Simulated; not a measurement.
# CrKP2S7, a composed functional: a self-consistent calculation at fixed positions

Program: an electronic-structure code (development build), plane waves with its own PAW datasets. The cell is strained, with displaced atoms. It was generated, and needn't be a real material.

## Input

Lengths are in Å, energies in eV and positions fractional. Keys for the starting density, mixing and convergence are left out.

```yaml
crystal:
  lattice:
    - [4.157092, 4.845223, 0.036981]
    - [4.234308, -4.913817, -0.014548]
    - [0.846323, -0.040622, -6.139089]
  atoms:
    - { symbol: Cr, position: [0.474281, 0.526022, 0.991752] }
    - { symbol: K, position: [0.119081, 0.916879, 0.504294] }
    - { symbol: P, position: [0.019062, 0.34841, 0.900793] }
    - { symbol: P, position: [0.660498, 0.948817, 0.077036] }
    - { symbol: S, position: [0.819521, 0.469602, 0.763236] }
    - { symbol: S, position: [0.535619, 0.181392, 0.215056] }
    - { symbol: S, position: [0.497187, 0.842686, 0.844125] }
    - { symbol: S, position: [0.136927, 0.484041, 0.190157] }
    - { symbol: S, position: [0.283644, 0.346204, 0.742997] }
    - { symbol: S, position: [0.63109, 0.69993, 0.273426] }
    - { symbol: S, position: [0.968704, 0.005945, 0.97005] }
kpoints:
  mp_grid: { grid: [3, 3, 3], shift: [0.0, 0.5, 0.5] }
magnetization:
  spin_polarized: false
scf:
  occupations: { method: fermi_dirac }
  lower_state_search: "off"
hamiltonian:
  pseudopotentials: { kind: paw }
  xc: { exchange: { rpw86: 0.32, slater: 0.68 }, correlation: lda }
basis:
  ecutwfc: 420
```

## Result

- Free energy: -12599.0657 eV per cell, -1145.3696 eV per atom (its zero depends on the PAW datasets)
- Energy extrapolated to zero smearing: -12598.9239 eV per cell
- Valence electrons: 75
- k-points at the start of the run: 14
- Spin: not polarised

Electrons near each atom are the smooth valence density's integral over a sphere (radii in Å: Cr 1.40, K 1.40, P 1.39, S 1.32). The spheres may overlap, only waves up to 11 Å⁻¹ are summed, and the values aren't ionic charges.

| Atom | Electrons |
|---|---|
| Cr 1 | 13.66 |
| K 2 | 7.81 |
| P 3 | 5.96 |
| P 4 | 6.13 |
| S 5 | 5.68 |
| S 6 | 5.42 |
| S 7 | 5.67 |
| S 8 | 5.30 |
| S 9 | 5.69 |
| S 10 | 5.64 |
| S 11 | 5.60 |

Long-wave Fourier components of the smooth valence density, as its integral over the cell times exp(-iG·r), in electrons:

| h k l | d, Å | Re | Im |
|---|---|---|---|
| 0 1 0 | 6.375 | -8.91 | 2.50 |
| 1 0 0 | 6.284 | -9.18 | -2.89 |
| 0 0 1 | 6.141 | 21.3 | 1.77 |
| 1 -1 0 | 4.879 | 12.8 | 7.95 |
| 0 1 1 | 4.687 | -8.86 | -5.51 |
| 1 0 1 | 4.615 | -9.92 | 9.08 |
| 1 0 -1 | 4.199 | -15.2 | -0.08 |
| 0 1 -1 | 4.199 | -14.3 | 0.92 |
| 1 1 0 | 4.158 | 5.58 | -2.27 |
| 1 -1 -1 | 3.840 | 7.05 | 14.4 |
| 1 -1 1 | 3.800 | 7.26 | 16.6 |
| 1 1 1 | 3.679 | 10.7 | 2.99 |
| 1 1 -1 | 3.247 | -2.71 | 0.51 |
| 0 2 0 | 3.187 | 14.7 | 7.22 |

This state isn't known to be the ground state.
